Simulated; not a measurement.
# GeK2As6, a composed functional: a self-consistent calculation at fixed positions

Program: an electronic-structure code (development build), plane waves with its own PAW datasets. The cell is a known structure type with other elements put in, at an estimated volume. It was generated, and needn't be a real material.

## Input

Lengths are in Å, energies in eV and positions fractional. Keys for the starting density, mixing and convergence are left out.

```yaml
crystal:
  lattice:
    - [0.0, 4.53998, 4.53998]
    - [4.53998, 0.0, 4.53998]
    - [4.53998, 4.53998, 0.0]
  atoms:
    - { symbol: Ge, position: [0.0, 0.0, 0.0] }
    - { symbol: K, position: [0.25, 0.25, 0.25] }
    - { symbol: K, position: [0.75, 0.75, 0.75] }
    - { symbol: As, position: [0.7905, 0.2095, 0.2095] }
    - { symbol: As, position: [0.2095, 0.7905, 0.2095] }
    - { symbol: As, position: [0.2095, 0.7905, 0.7905] }
    - { symbol: As, position: [0.7905, 0.2095, 0.7905] }
    - { symbol: As, position: [0.2095, 0.2095, 0.7905] }
    - { symbol: As, position: [0.7905, 0.7905, 0.2095] }
kpoints:
  mp_grid: { grid: [2, 2, 2], shift: [0, 0, 0] }
magnetization:
  spin_polarized: false
scf:
  occupations: { method: fermi_dirac }
hamiltonian:
  pseudopotentials: { kind: paw }
  xc: { exchange: pbe, correlation: pbe, exx: { coeff: 0.152 } }
basis:
  ecutwfc: 420
```

## Result

The hybrid ran on the mesh above. Its free energy and density were then corrected to a 4×4×4 mesh, by adding the change that a PBE run showed between the two meshes.

- Free energy: -36488.5132 eV per cell, -4054.2792 eV per atom (its zero depends on the PAW datasets)
- Valence electrons: 122
- k-points at the start of the run: 3
- Spin: not polarised

Electrons near each atom are the smooth valence density's integral over a sphere (radii in Å: Ge 1.40, K 1.40, As 1.40). The spheres may overlap, only waves up to 11 Å⁻¹ are summed, and the values aren't ionic charges.

| Atom | Electrons |
|---|---|
| Ge 1 | 17.84 |
| K 2 | 7.97 |
| K 3 | 7.97 |
| As 4 | 14.69 |
| As 5 | 14.69 |
| As 6 | 14.69 |
| As 7 | 14.69 |
| As 8 | 14.69 |
| As 9 | 14.69 |

Long-wave Fourier components of the smooth valence density, as its integral over the cell times exp(-iG·r), in electrons:

| h k l | d, Å | Re | Im |
|---|---|---|---|
| 0 0 1 | 5.242 | 31.6 | 0.00 |
| 0 1 0 | 5.242 | 31.6 | 0.00 |
| 1 0 0 | 5.242 | 31.6 | 0.00 |
| 1 1 1 | 5.242 | 31.6 | 0.00 |
| 0 1 1 | 4.540 | 26.0 | 0.00 |
| 1 0 1 | 4.540 | 26.0 | 0.00 |
| 1 1 0 | 4.540 | 26.0 | 0.00 |
| 0 1 -1 | 3.210 | 5.04 | 0.00 |
| 1 0 -1 | 3.210 | 5.04 | 0.00 |
| 1 1 2 | 3.210 | 5.04 | 0.00 |
| 1 -1 0 | 3.210 | 5.04 | 0.00 |
| 1 2 1 | 3.210 | 5.04 | 0.00 |
| 2 1 1 | 3.210 | 5.04 | 0.00 |
| 0 1 2 | 2.738 | 5.64 | 0.00 |

This state isn't known to be the ground state.
